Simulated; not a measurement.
# Cd2H4O4, PBE with spin-orbit coupling: a self-consistent calculation at fixed positions

Program: an electronic-structure code (development build), plane waves with its own PAW datasets. The cell is strained, with displaced atoms. It was generated, and needn't be a real material.

## Input

Lengths are in Å, energies in eV and positions fractional. Keys for the starting density, mixing and convergence are left out.

```yaml
crystal:
  lattice:
    - [-0.089497, -0.002425, 3.452877]
    - [5.74061, 0.002925, 0.00337]
    - [2.828196, 5.194457, 1.724551]
  atoms:
    - { symbol: Cd, position: [0.836505, 0.848658, 0.332113] }
    - { symbol: Cd, position: [0.149561, 0.146026, 0.703037] }
    - { symbol: H, position: [0.159923, 0.649127, 0.675091] }
    - { symbol: H, position: [0.853112, 0.361972, 0.341698] }
    - { symbol: H, position: [0.81727, 0.497897, 0.001317] }
    - { symbol: O, position: [0.462759, 0.136041, 0.003803] }
    - { symbol: O, position: [0.203473, 0.619221, 0.539147] }
    - { symbol: O, position: [0.72936, 0.144459, 0.453675] }
    - { symbol: H, position: [0.256956, 0.659645, 0.01099] }
    - { symbol: O, position: [0.942548, 0.677186, 0.007101] }
kpoints:
  mp_grid: { grid: [6, 4, 4], shift: [0.0, 0.0, 0.5] }
magnetization:
  noncollinear: true
  spin_orbit: true
scf:
  occupations: { method: fermi_dirac }
hamiltonian:
  pseudopotentials: { kind: paw_fr }
  xc: pbe
basis:
  ecutwfc: 420
```

## Result

- Free energy: -18844.6618 eV per cell, -1884.4662 eV per atom (its zero depends on the PAW datasets)
- Energy extrapolated to zero smearing: -18844.6552 eV per cell
- Valence electrons: 68
- k-points at the start of the run: 48
- Spin: spinor wavefunctions, with every site's spin moment under 0.01 μB

Electrons near each atom are the smooth valence density's integral over a sphere (radii in Å: Cd 1.40, H 0.66, O 0.95). The spheres may overlap, only waves up to 11 Å⁻¹ are summed, and the values aren't ionic charges.

| Atom | Electrons |
|---|---|
| Cd 1 | 18.80 |
| Cd 2 | 18.67 |
| H 3 | 1.25 |
| H 4 | 0.76 |
| H 5 | 0.71 |
| O 6 | 5.45 |
| O 7 | 5.91 |
| O 8 | 5.72 |
| H 9 | 0.76 |
| O 10 | 5.77 |

Long-wave Fourier components of the smooth valence density, as its integral over the cell times exp(-iG·r), in electrons:

| h k l | d, Å | Re | Im |
|---|---|---|---|
| 0 0 1 | 5.194 | -12.3 | 0.85 |
| 0 1 1 | 5.025 | 15.4 | -1.80 |
| 0 1 0 | 5.021 | 18.8 | 0.91 |
| 1 0 0 | 3.278 | 17.1 | 1.31 |
| 1 0 1 | 3.275 | 17.6 | -0.19 |
| 1 -1 0 | 2.992 | 14.9 | -3.35 |
| 0 1 2 | 2.966 | -21.7 | 9.17 |
| 0 1 -1 | 2.964 | -22.3 | -0.32 |
| 1 1 1 | 2.926 | 14.0 | -2.83 |
| 0 2 1 | 2.869 | 24.2 | -1.25 |
| 0 0 2 | 2.597 | -0.99 | 3.35 |
| 1 -1 -1 | 2.595 | -5.96 | -13.2 |
| 1 -1 1 | 2.591 | -4.28 | -10.7 |
| 1 1 0 | 2.550 | -9.23 | 10.8 |

This state isn't known to be the ground state.
